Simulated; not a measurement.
# Si2Co4Mn2, PBE +U: a self-consistent calculation at fixed positions

Program: an electronic-structure code (development build), plane waves with its own PAW datasets. The cell is disordered. It was generated, and needn't be a real material.

## Input

Lengths are in Å, energies in eV and positions fractional. Keys for the starting density, mixing and convergence are left out.

```yaml
crystal:
  lattice:
    - [4.625712, -0.987723, -0.269215]
    - [-0.481066, 4.249414, 0.605708]
    - [0.34393, 0.030572, 5.239897]
  atoms:
    - { symbol: Si, position: [0.381992, 0.080486, 0.775742] }
    - { symbol: Si, position: [0.666493, 0.510577, 0.525425] }
    - { symbol: Co, position: [0.094088, 0.563328, 0.729527] }
    - { symbol: Co, position: [0.089164, 0.932642, 0.375031] }
    - { symbol: Co, position: [0.323724, 0.387457, 0.077462] }
    - { symbol: Co, position: [0.837557, 0.556585, 0.112691] }
    - { symbol: Mn, position: [0.837534, 0.978632, 0.76249] }
    - { symbol: Mn, position: [0.60969, 0.004338, 0.331995] }
kpoints:
  mp_grid: { grid: [4, 5, 4], shift: [0.5, 0.5, 0.0] }
magnetization:
  spin_polarized: false
scf:
  occupations: { method: gaussian, width: 0.1275 }
  lower_state_search: "off"
hamiltonian:
  pseudopotentials: { kind: paw }
  xc: pbe
  hubbard:
    projectors: all-electron-ortho-atomic
    sites: [{ species: Mn, l: d, u_eff: 6.95 }]
basis:
  ecutwfc: 420
```

## Result

- Free energy: -29557.6753 eV per cell, -3694.7094 eV per atom (its zero depends on the PAW datasets)
- Energy extrapolated to zero smearing: -29557.6194 eV per cell
- Valence electrons: 106
- k-points at the start of the run: 40
- Spin: not polarised

Electrons near each atom are the smooth valence density's integral over a sphere (radii in Å: Si 1.40, Co 1.39, Mn 1.40). The spheres may overlap, only waves up to 11 Å⁻¹ are summed, and the values aren't ionic charges.

| Atom | Electrons |
|---|---|
| Si 1 | 3.95 |
| Si 2 | 4.16 |
| Co 3 | 17.24 |
| Co 4 | 17.18 |
| Co 5 | 16.85 |
| Co 6 | 17.02 |
| Mn 7 | 14.88 |
| Mn 8 | 14.77 |

Eigenvalues of the Hubbard occupation matrices (for one spin):

- Mn 7 3d: 0.10 0.12 0.86 0.93 0.93
- Mn 8 3d: 0.10 0.10 0.87 0.91 0.95

Long-wave Fourier components of the smooth valence density, as the integral over the cell of the density times exp(-iG·r), in electrons:

| h k l | d, Å | Re | Im |
|---|---|---|---|
| 0 0 1 | 5.193 | 4.68 | -8.02 |
| 1 0 0 | 4.479 | 19.9 | 2.49 |
| 0 1 0 | 4.044 | -0.56 | 7.56 |
| 1 -1 0 | 3.651 | 2.71 | -3.95 |
| 1 0 1 | 3.486 | -2.46 | 13.3 |
| 0 1 1 | 3.448 | -32.0 | -14.3 |
| 1 0 -1 | 3.305 | -5.82 | -13.4 |
| 1 -1 -1 | 3.122 | 26.2 | 8.00 |
| 0 1 -1 | 2.984 | -23.8 | -2.65 |
| 1 -1 1 | 2.868 | -7.66 | -7.27 |
| 1 1 0 | 2.609 | -10.5 | 26.5 |
| 0 0 2 | 2.597 | -17.1 | -2.79 |
| 1 1 1 | 2.460 | -25.5 | 4.56 |
| 0 1 2 | 2.349 | -15.5 | 29.9 |

A later search on this cell and these settings reached a state 16 meV per atom lower, so the state above isn't the ground state. Spin polarisation was switched off, and a magnetic state may lie much lower.
